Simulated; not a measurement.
# O3PbTi, a composed functional: a self-consistent calculation at fixed positions

Program: an electronic-structure code (development build), plane waves with its own PAW datasets. The cell is strained, with displaced atoms. It was generated, and needn't be a real material.

## Input

Lengths are in Å, energies in eV and positions fractional. Keys for the starting density, mixing and convergence are left out.

```yaml
crystal:
  lattice:
    - [3.89648023, 0.02974977, 0.03478311]
    - [0.02974977, 4.06957369, 0.02196114]
    - [0.03684039, 0.02326006, 4.08616238]
  atoms:
    - { symbol: O, position: [0.49406856, 0.00131293, 0.61388992] }
    - { symbol: O, position: [0.0022217, 0.50474639, 0.61088352] }
    - { symbol: O, position: [0.50046086, 0.50086765, 0.13824885] }
    - { symbol: Pb, position: [0.99216174, 0.00119021, 0.99351704] }
    - { symbol: Ti, position: [0.50051656, 0.50573075, 0.5282391], spin: 1.0 }
kpoints:
  mp_grid: { grid: [3, 3, 3], shift: [0, 0, 0] }
magnetization:
  spin_polarized: true
scf:
  occupations: { method: gaussian, width: 0.044 }
hamiltonian:
  pseudopotentials: { kind: paw }
  xc:
    exchange: hjs_pbesol
    correlation: pbesol
    exx: { coeff: 0.221, omega: 0.226 }
basis:
  ecutwfc: 420
```

## Result

The hybrid ran on the mesh above. Its free energy and density were then corrected to a 5×5×5 mesh, by adding the change that a PBEsol run showed between the two meshes.

- Free energy: -15963.5934 eV per cell, -3192.7187 eV per atom (its zero depends on the PAW datasets)
- Valence electrons: 44
- k-points at the start of the run: 14
- Spin: collinear, with every site's spin moment under 0.01 μB

Electrons near each atom are the smooth valence density's integral over a sphere (radii in Å: O 0.95, Pb 1.40, Ti 1.40). The spheres may overlap, only waves up to 11 Å⁻¹ are summed, and the values aren't ionic charges.

| Atom | Electrons |
|---|---|
| O 1 | 5.69 |
| O 2 | 5.73 |
| O 3 | 5.86 |
| Pb 4 | 11.80 |
| Ti 5 | 12.49 |

Long-wave Fourier components of the smooth valence density, as the integral over the cell of the density times exp(-iG·r), in electrons:

| h k l | d, Å | Re | Im |
|---|---|---|---|
| 0 0 1 | 4.085 | -3.64 | 4.66 |
| 0 1 0 | 4.069 | -4.31 | 0.38 |
| 1 0 0 | 3.896 | -4.31 | 0.23 |
| 0 1 1 | 2.899 | 11.2 | 2.13 |
| 0 1 -1 | 2.868 | 11.2 | -2.82 |
| 1 0 1 | 2.845 | 11.1 | 2.84 |
| 1 1 0 | 2.835 | 9.45 | 0.05 |
| 1 0 -1 | 2.795 | 10.6 | -1.80 |
| 1 -1 0 | 2.793 | 9.31 | 0.36 |
| 1 1 1 | 2.352 | 7.89 | -6.07 |
| 1 -1 1 | 2.312 | 7.81 | -6.04 |
| 1 1 -1 | 2.307 | 7.72 | 6.71 |
| 1 -1 -1 | 2.300 | 7.55 | 6.60 |
| 0 0 2 | 2.043 | 9.39 | -10.6 |

This state isn't known to be the ground state. A hybrid can settle in a wrong state on a partly filled d or f shell, so these values are doubtful.
